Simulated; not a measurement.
# Se8Al4Li3, r2SCAN: a self-consistent calculation at fixed positions

Program: an electronic-structure code (development build), plane waves with its own PAW datasets. The cell is a crystal's, with a point defect. It was generated, and needn't be a real material.

## Input

Lengths are in Å, energies in eV and positions fractional. Keys for the starting density, mixing and convergence are left out.

```yaml
crystal:
  lattice:
    - [6.564715, -0.107722, -0.092202]
    - [-0.130504, 8.072011, 0.076841]
    - [-0.088159, 0.060645, 6.335749]
  atoms:
    - { symbol: Se, position: [0.063566, 0.107593, 0.644294] }
    - { symbol: Se, position: [0.925372, 0.889929, 0.141476] }
    - { symbol: Se, position: [0.4453, 0.620188, 0.136694] }
    - { symbol: Se, position: [0.562057, 0.385215, 0.644298] }
    - { symbol: Se, position: [0.392213, 0.136693, 0.117768] }
    - { symbol: Se, position: [0.613313, 0.842735, 0.589224] }
    - { symbol: Se, position: [0.095296, 0.629954, 0.622095] }
    - { symbol: Se, position: [0.90732, 0.356544, 0.115905] }
    - { symbol: Al, position: [0.057883, 0.123057, 0.9959] }
    - { symbol: Al, position: [0.924736, 0.878225, 0.507215] }
    - { symbol: Al, position: [0.429542, 0.621251, 0.500754] }
    - { symbol: Al, position: [0.57979, 0.386415, 4.2e-05] }
    - { symbol: Li, position: [0.094234, 0.627818, 0.013584] }
    - { symbol: Li, position: [0.918346, 0.367974, 0.506696] }
    - { symbol: Li, position: [0.410487, 0.101827, 0.502209] }
kpoints:
  mp_grid: { grid: [3, 3, 3], shift: [0.5, 0.5, 0.5] }
magnetization:
  spin_polarized: false
scf:
  occupations: { method: fermi_dirac }
  lower_state_search: "off"
hamiltonian:
  pseudopotentials: { kind: paw }
  xc: r2scan
basis:
  ecutwfc: 500
```

## Result

- Free energy: -46617.0301 eV per cell, -3107.8020 eV per atom (its zero depends on the PAW datasets)
- Energy extrapolated to zero smearing: -46616.9215 eV per cell
- Valence electrons: 149
- k-points at the start of the run: 14
- Spin: not polarised

Electrons near each atom are the smooth valence density's integral over a sphere (radii in Å: Se 1.40, Al 1.40, Li 1.40). The spheres may overlap, only waves up to 11 Å⁻¹ are summed, and the values aren't ionic charges.

| Atom | Electrons |
|---|---|
| Se 1 | 15.42 |
| Se 2 | 15.25 |
| Se 3 | 15.22 |
| Se 4 | 15.35 |
| Se 5 | 15.17 |
| Se 6 | 15.40 |
| Se 7 | 15.25 |
| Se 8 | 15.34 |
| Al 9 | 2.66 |
| Al 10 | 2.74 |
| Al 11 | 2.62 |
| Al 12 | 2.50 |
| Li 13 | 2.86 |
| Li 14 | 2.88 |
| Li 15 | 2.82 |

Long-wave Fourier components of the smooth valence density, as its integral over the cell times exp(-iG·r), in electrons:

| h k l | d, Å | Re | Im |
|---|---|---|---|
| 0 1 0 | 8.068 | -2.07 | -0.67 |
| 1 0 0 | 6.560 | 3.29 | 0.52 |
| 0 0 1 | 6.333 | -2.96 | -0.98 |
| 1 -1 0 | 5.172 | 12.7 | 0.14 |
| 0 1 1 | 5.027 | -0.61 | -12.6 |
| 1 1 0 | 5.012 | 8.35 | -1.81 |
| 0 1 -1 | 4.938 | -2.16 | -6.36 |
| 1 0 -1 | 4.620 | 1.41 | -4.91 |
| 1 0 1 | 4.495 | 3.49 | -0.73 |
| 1 -1 -1 | 4.073 | -2.61 | -5.86 |
| 0 2 0 | 4.034 | -2.42 | -3.22 |
| 1 1 -1 | 3.948 | 6.42 | -5.70 |
| 1 -1 1 | 3.942 | 1.34 | -4.13 |
| 1 1 1 | 3.912 | 1.02 | -0.09 |

This state isn't known to be the ground state.
